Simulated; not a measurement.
# Pt6Eu2P2, PBE: a self-consistent calculation at fixed positions

Program: an electronic-structure code (development build), plane waves with its own PAW datasets. The cell is strained, with displaced atoms. It was generated, and needn't be a real material.

## Input

Lengths are in Å, energies in eV and positions fractional. Keys for the starting density, mixing and convergence are left out.

```yaml
crystal:
  lattice:
    - [5.780314, -0.027694, 0.046052]
    - [-0.027694, 5.676845, 0.024901]
    - [0.043457, 0.023498, 5.443322]
  atoms:
    - { symbol: Pt, position: [0.027503, 0.495407, 0.139637] }
    - { symbol: Pt, position: [0.477848, 0.022345, 0.836032] }
    - { symbol: Pt, position: [0.220957, 0.254863, 0.496501] }
    - { symbol: Pt, position: [0.24281, 0.711578, 0.487141] }
    - { symbol: Pt, position: [0.73954, 0.70614, 0.529731] }
    - { symbol: Pt, position: [0.726175, 0.241539, 0.474238] }
    - { symbol: Eu, position: [0.976195, 0.012454, 0.002421] }
    - { symbol: Eu, position: [0.451519, 0.507612, 0.97284] }
    - { symbol: P, position: [0.009375, 0.477237, 0.703807] }
    - { symbol: P, position: [0.486483, 0.935362, 0.299192] }
kpoints:
  mp_grid: { grid: [3, 3, 4], shift: [0.0, 0.5, 0.0] }
magnetization:
  spin_polarized: false
scf:
  occupations: { method: fermi_dirac }
  lower_state_search: "off"
hamiltonian:
  pseudopotentials: { kind: paw }
  xc: pbe
basis:
  ecutwfc: 420
```

## Result

- Free energy: -94176.1286 eV per cell, -9417.6129 eV per atom (its zero depends on the PAW datasets)
- Energy extrapolated to zero smearing: -94175.2460 eV per cell
- Valence electrons: 152
- k-points at the start of the run: 19
- Spin: not polarised

Electrons near each atom are the smooth valence density's integral over a sphere (radii in Å: Pt 1.40, Eu 1.40, P 1.39). The spheres may overlap, only waves up to 11 Å⁻¹ are summed, and the values aren't ionic charges.

| Atom | Electrons |
|---|---|
| Pt 1 | 17.29 |
| Pt 2 | 17.08 |
| Pt 3 | 17.37 |
| Pt 4 | 17.52 |
| Pt 5 | 17.22 |
| Pt 6 | 17.09 |
| Eu 7 | 14.75 |
| Eu 8 | 14.89 |
| P 9 | 5.98 |
| P 10 | 5.32 |

Long-wave Fourier components of the smooth valence density, as its integral over the cell times exp(-iG·r), in electrons:

| h k l | d, Å | Re | Im |
|---|---|---|---|
| 1 0 0 | 5.780 | 0.57 | -7.45 |
| 0 1 0 | 5.676 | -8.01 | -3.12 |
| 0 0 1 | 5.443 | -17.5 | 2.36 |
| 1 -1 0 | 4.070 | -8.94 | 8.76 |
| 1 1 0 | 4.030 | -8.37 | 4.29 |
| 1 0 1 | 3.994 | 0.68 | -22.1 |
| 0 1 1 | 3.946 | 3.69 | 13.0 |
| 1 0 -1 | 3.931 | 3.29 | 14.4 |
| 0 1 -1 | 3.911 | 6.01 | -14.7 |
| 1 -1 1 | 3.267 | 12.5 | 9.46 |
| 1 1 1 | 3.266 | 8.99 | 0.31 |
| 1 -1 -1 | 3.252 | 2.96 | -1.13 |
| 1 1 -1 | 3.212 | 6.01 | 9.06 |
| 2 0 0 | 2.890 | -1.08 | -1.72 |

This state isn't known to be the ground state.
